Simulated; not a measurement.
# Si4Nd2, r2SCAN +U: a self-consistent calculation at fixed positions

Program: an electronic-structure code (development build), plane waves with its own PAW datasets. The cell is strained, with displaced atoms. It was generated, and needn't be a real material.

## Input

Lengths are in Å, energies in eV and positions fractional. Keys for the starting density, mixing and convergence are left out.

```yaml
crystal:
  lattice:
    - [0.007548, 4.166039, -0.013424]
    - [4.19994, 0.007548, 0.042596]
    - [2.033493, 2.108933, -6.905027]
  atoms:
    - { symbol: Si, position: [0.404262, 0.440582, 0.203496] }
    - { symbol: Si, position: [0.147755, 0.604441, 0.661262] }
    - { symbol: Si, position: [0.277418, 0.827299, 0.343948] }
    - { symbol: Si, position: [0.48936, 0.537858, 0.828223] }
    - { symbol: Nd, position: [0.043266, 0.028452, 0.985977] }
    - { symbol: Nd, position: [0.728881, 0.266116, 0.46321] }
kpoints:
  mp_grid: { grid: [5, 5, 3], shift: [0.5, 0.5, 0.5] }
magnetization:
  spin_polarized: false
scf:
  occupations: { method: fermi_dirac }
hamiltonian:
  pseudopotentials: { kind: paw }
  xc: r2scan
  hubbard: { projectors: atomic, sites: [{ species: Nd, l: f, u_eff: 4.05 }] }
basis:
  ecutwfc: 500
```

## Result

- Free energy: -17240.0763 eV per cell, -2873.3461 eV per atom (its zero depends on the PAW datasets)
- Energy extrapolated to zero smearing: -17240.0106 eV per cell
- Valence electrons: 44
- k-points at the start of the run: 38
- Spin: not polarised

Electrons near each atom are the smooth valence density's integral over a sphere (radii in Å: Si 1.40, Nd 1.40). The spheres may overlap, only waves up to 11 Å⁻¹ are summed, and the values aren't ionic charges.

| Atom | Electrons |
|---|---|
| Si 1 | 3.70 |
| Si 2 | 3.74 |
| Si 3 | 3.82 |
| Si 4 | 3.63 |
| Nd 5 | 11.67 |
| Nd 6 | 11.72 |

Eigenvalues of the Hubbard occupation matrices (for one spin):

- Nd 5 4f: 0.00 0.01 0.01 0.01 0.01 0.75 0.97
- Nd 6 4f: 0.01 0.01 0.01 0.01 0.01 0.74 0.96

Long-wave Fourier components of the smooth valence density, as its integral over the cell times exp(-iG·r), in electrons:

| h k l | d, Å | Re | Im |
|---|---|---|---|
| 0 0 1 | 6.918 | -0.79 | -1.86 |
| 0 1 0 | 4.041 | 3.31 | -7.76 |
| 1 0 1 | 3.996 | 8.83 | -7.29 |
| 0 1 1 | 3.996 | 5.89 | 4.35 |
| 1 0 0 | 3.982 | 4.54 | 1.51 |
| 0 0 2 | 3.459 | 11.0 | 5.40 |
| 0 1 -1 | 3.137 | 8.62 | 4.89 |
| 1 0 2 | 3.102 | 4.21 | 5.15 |
| 1 0 -1 | 3.082 | 5.26 | -8.86 |
| 0 1 2 | 3.074 | 10.2 | -5.82 |
| 1 1 1 | 2.963 | -0.53 | -4.39 |
| 1 -1 0 | 2.952 | 0.20 | -1.52 |
| 1 -1 1 | 2.734 | 11.8 | 2.64 |
| 1 1 0 | 2.733 | 12.9 | -1.42 |

This state isn't known to be the ground state.
